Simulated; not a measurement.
# Lu2Si2Au2, PBE with spin-orbit coupling: a self-consistent calculation at fixed positions

Program: an electronic-structure code (development build), plane waves with its own PAW datasets. The cell matches entry 1510227 of the Crystallography Open Database, at 1.035 times its volume per atom.

## Input

Lengths are in Å, energies in eV and positions fractional. Keys for the starting density, mixing and convergence are left out.

```yaml
crystal:
  lattice:
    - [2.157803, 3.737424, 0.0]
    - [-2.157803, 3.737424, 0.0]
    - [0.0, 0.0, 7.232459]
  atoms:
    - { symbol: Lu, position: [0.0, 0.0, 0.0] }
    - { symbol: Lu, position: [0.0, 0.0, 0.5] }
    - { symbol: Si, position: [0.3333, 0.3334, 0.295] }
    - { symbol: Si, position: [0.3334, 0.3333, 0.705] }
    - { symbol: Au, position: [0.6667, 0.6666, 0.222] }
    - { symbol: Au, position: [0.6666, 0.6667, 0.778] }
kpoints:
  mp_grid: { grid: [5, 5, 3], shift: [0.0, 0.0, 0.5] }
magnetization:
  noncollinear: true
  spin_orbit: true
scf:
  occupations: { method: fermi_dirac, width: 0.0142 }
hamiltonian:
  pseudopotentials: { kind: paw_fr }
  xc: pbe
basis:
  ecutwfc: 420
```

## Result

- Free energy: -57149.0742 eV per cell, -9524.8457 eV per atom (its zero depends on the PAW datasets)
- Energy extrapolated to zero smearing: -57149.0733 eV per cell
- Valence electrons: 96
- k-points at the start of the run: 24
- Spin: spinor wavefunctions, with every site's spin moment under 0.01 μB

Electrons near each atom are the smooth valence density's integral over a sphere (radii in Å: Lu 1.40, Si 1.40, Au 1.40). The spheres may overlap, only waves up to 11 Å⁻¹ are summed, and the values aren't ionic charges.

| Atom | Electrons |
|---|---|
| Lu 1 | 22.85 |
| Lu 2 | 22.93 |
| Si 3 | 3.45 |
| Si 4 | 3.45 |
| Au 5 | 18.05 |
| Au 6 | 18.05 |

Long-wave Fourier components of the smooth valence density, as the integral over the cell of the density times exp(-iG·r), in electrons:

| h k l | d, Å | Re | Im |
|---|---|---|---|
| 0 0 1 | 7.232 | 4.26 | 0.00 |
| 0 1 0 | 3.737 | 22.8 | 20.8 |
| 1 0 0 | 3.737 | 22.8 | 20.8 |
| 1 1 0 | 3.737 | 22.8 | -20.8 |
| 0 0 2 | 3.616 | 9.82 | 0.00 |
| 0 1 1 | 3.320 | -1.84 | 4.58 |
| 0 1 -1 | 3.320 | -1.83 | 4.56 |
| 1 0 1 | 3.320 | -1.83 | 4.56 |
| 1 0 -1 | 3.320 | -1.84 | 4.58 |
| 1 1 1 | 3.320 | -1.83 | -4.57 |
| 1 1 -1 | 3.320 | -1.83 | -4.57 |
| 0 1 2 | 2.599 | 41.2 | -15.5 |
| 0 1 -2 | 2.599 | 41.2 | -15.5 |
| 1 0 2 | 2.599 | 41.2 | -15.5 |

This state isn't known to be the ground state.
